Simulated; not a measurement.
# Au2Li4Sb2, PBE: a self-consistent calculation at fixed positions

Program: an electronic-structure code (development build), plane waves with its own PAW datasets. The cell is a crystal's, with a point defect. It was generated, and needn't be a real material.

## Input

Lengths are in Å, energies in eV and positions fractional. Keys for the starting density, mixing and convergence are left out.

```yaml
crystal:
  lattice:
    - [-6.313484, 3.15696, 3.186129]
    - [3.141215, 0.005568, 3.149506]
    - [3.152417, 3.153943, -0.005634]
  atoms:
    - { symbol: Au, position: [0.328844, 0.102836, 0.021855] }
    - { symbol: Au, position: [0.91301, 0.641097, 0.595725] }
    - { symbol: Li, position: [0.227721, 0.738567, 0.717867] }
    - { symbol: Li, position: [0.725521, 0.388066, 0.128636] }
    - { symbol: Li, position: [0.057474, 0.921021, 0.040747] }
    - { symbol: Sb, position: [0.516499, 0.469385, 0.419707] }
    - { symbol: Sb, position: [0.188909, 0.389777, 0.35862] }
    - { symbol: Li, position: [0.640343, 0.864458, 0.91243] }
kpoints:
  mp_grid: { grid: [3, 5, 5], shift: [0.0, 0.5, 0.0] }
magnetization:
  spin_polarized: false
scf:
  occupations: { method: fermi_dirac }
  lower_state_search: "off"
hamiltonian:
  pseudopotentials: { kind: paw }
  xc: pbe
basis:
  ecutwfc: 420
```

## Result

- Free energy: -40084.4819 eV per cell, -5010.5602 eV per atom (its zero depends on the PAW datasets)
- Energy extrapolated to zero smearing: -40084.4443 eV per cell
- Valence electrons: 80
- k-points at the start of the run: 38
- Spin: not polarised

Electrons near each atom are the smooth valence density's integral over a sphere (radii in Å: Au 1.40, Li 1.40, Sb 1.40). The spheres may overlap, only waves up to 11 Å⁻¹ are summed, and the values aren't ionic charges.

| Atom | Electrons |
|---|---|
| Au 1 | 18.18 |
| Au 2 | 17.88 |
| Li 3 | 3.58 |
| Li 4 | 2.89 |
| Li 5 | 3.96 |
| Sb 6 | 13.51 |
| Sb 7 | 13.54 |
| Li 8 | 3.01 |

Long-wave Fourier components of the smooth valence density, as the integral over the cell of the density times exp(-iG·r), in electrons:

| h k l | d, Å | Re | Im |
|---|---|---|---|
| 1 0 0 | 7.309 | -0.90 | -16.2 |
| 0 0 1 | 3.803 | -8.68 | -6.16 |
| 0 1 0 | 3.799 | -14.6 | -2.86 |
| 1 -1 -1 | 3.797 | -15.4 | 3.37 |
| 2 0 0 | 3.655 | -1.25 | 9.39 |
| 1 0 -1 | 3.648 | 1.05 | -18.9 |
| 0 1 1 | 3.639 | 16.9 | -4.04 |
| 1 -1 0 | 3.631 | 11.6 | -21.6 |
| 1 1 0 | 3.160 | -18.2 | 3.68 |
| 1 0 1 | 3.153 | -17.0 | -1.22 |
| 2 -1 -1 | 3.152 | -20.1 | 7.65 |
| 2 0 -1 | 2.904 | -4.55 | -0.05 |
| 1 1 1 | 2.898 | -3.86 | -15.3 |
| 2 -1 0 | 2.888 | -5.23 | -4.11 |

This state isn't known to be the ground state.
